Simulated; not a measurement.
# Ta2O7SrLi2, a composed functional: a self-consistent calculation at fixed positions

Program: an electronic-structure code (development build), plane waves with its own PAW datasets. The cell matches entry 7221013 of the Crystallography Open Database, at 0.977 times its volume per atom.

## Input

Lengths are in Å, energies in eV and positions fractional. Keys for the starting density, mixing and convergence are left out.

```yaml
crystal:
  lattice:
    - [0.0, 3.919642, 0.0]
    - [3.919642, 0.0, 0.0]
    - [1.959821, 1.959821, -9.03029]
  atoms:
    - { symbol: Ta, position: [0.38532, 0.38532, 0.22936] }
    - { symbol: Ta, position: [0.61468, 0.61468, 0.77064] }
    - { symbol: O, position: [0.2817, 0.2817, 0.4366] }
    - { symbol: O, position: [0.7183, 0.7183, 0.5634] }
    - { symbol: O, position: [0.6014, 0.1014, 0.7972] }
    - { symbol: O, position: [0.1014, 0.6014, 0.7972] }
    - { symbol: O, position: [0.3986, 0.8986, 0.2028] }
    - { symbol: O, position: [0.8986, 0.3986, 0.2028] }
    - { symbol: Sr, position: [0.0, 0.0, 0.0] }
    - { symbol: O, position: [0.5, 0.5, 0.0] }
    - { symbol: Li, position: [0.75, 0.25, 0.5] }
    - { symbol: Li, position: [0.25, 0.75, 0.5] }
kpoints:
  mp_grid: { grid: [5, 5, 2], shift: [0.5, 0.5, 0.0] }
magnetization:
  spin_polarized: false
scf:
  occupations: { method: fermi_dirac }
  lower_state_search: "off"
hamiltonian:
  pseudopotentials: { kind: paw }
  xc:
    exchange: { pbe: { weight: 1.0, kappa: 0.543, mu: 0.1076 } }
    correlation: pbe
basis:
  ecutwfc: 420
```

## Result

- Free energy: -27327.2441 eV per cell, -2277.2703 eV per atom (its zero depends on the PAW datasets)
- Energy extrapolated to zero smearing: -27327.2441 eV per cell
- Valence electrons: 84
- k-points at the start of the run: 18
- Spin: not polarised

Electrons near each atom are the smooth valence density's integral over a sphere (radii in Å: Ta 1.40, O 0.95, Sr 1.40, Li 1.40). The spheres may overlap, only waves up to 11 Å⁻¹ are summed, and the values aren't ionic charges.

| Atom | Electrons |
|---|---|
| Ta 1 | 12.12 |
| Ta 2 | 12.12 |
| O 3 | 5.75 |
| O 4 | 5.75 |
| O 5 | 5.78 |
| O 6 | 5.78 |
| O 7 | 5.78 |
| O 8 | 5.78 |
| Sr 9 | 8.09 |
| O 10 | 5.74 |
| Li 11 | 3.30 |
| Li 12 | 3.30 |

Long-wave Fourier components of the smooth valence density, as its integral over the cell times exp(-iG·r), in electrons:

| h k l | d, Å | Re | Im |
|---|---|---|---|
| 0 0 1 | 9.030 | 8.37 | 0.00 |
| 0 0 2 | 4.515 | -11.0 | 0.00 |
| 0 1 0 | 3.830 | -13.3 | 0.00 |
| 0 1 1 | 3.830 | -13.3 | 0.00 |
| 1 0 0 | 3.830 | -13.3 | 0.00 |
| 1 0 1 | 3.830 | -13.3 | 0.00 |
| 0 1 -1 | 3.285 | 13.6 | 0.00 |
| 1 0 -1 | 3.285 | 13.6 | 0.00 |
| 0 1 2 | 3.285 | 13.6 | 0.00 |
| 1 0 2 | 3.285 | 13.6 | 0.00 |
| 0 0 3 | 3.010 | -16.7 | 0.00 |
| 1 1 1 | 2.772 | 8.16 | 0.00 |
| 1 -1 0 | 2.772 | 8.16 | 0.00 |
| 0 1 3 | 2.656 | 2.75 | 0.00 |

This state isn't known to be the ground state.
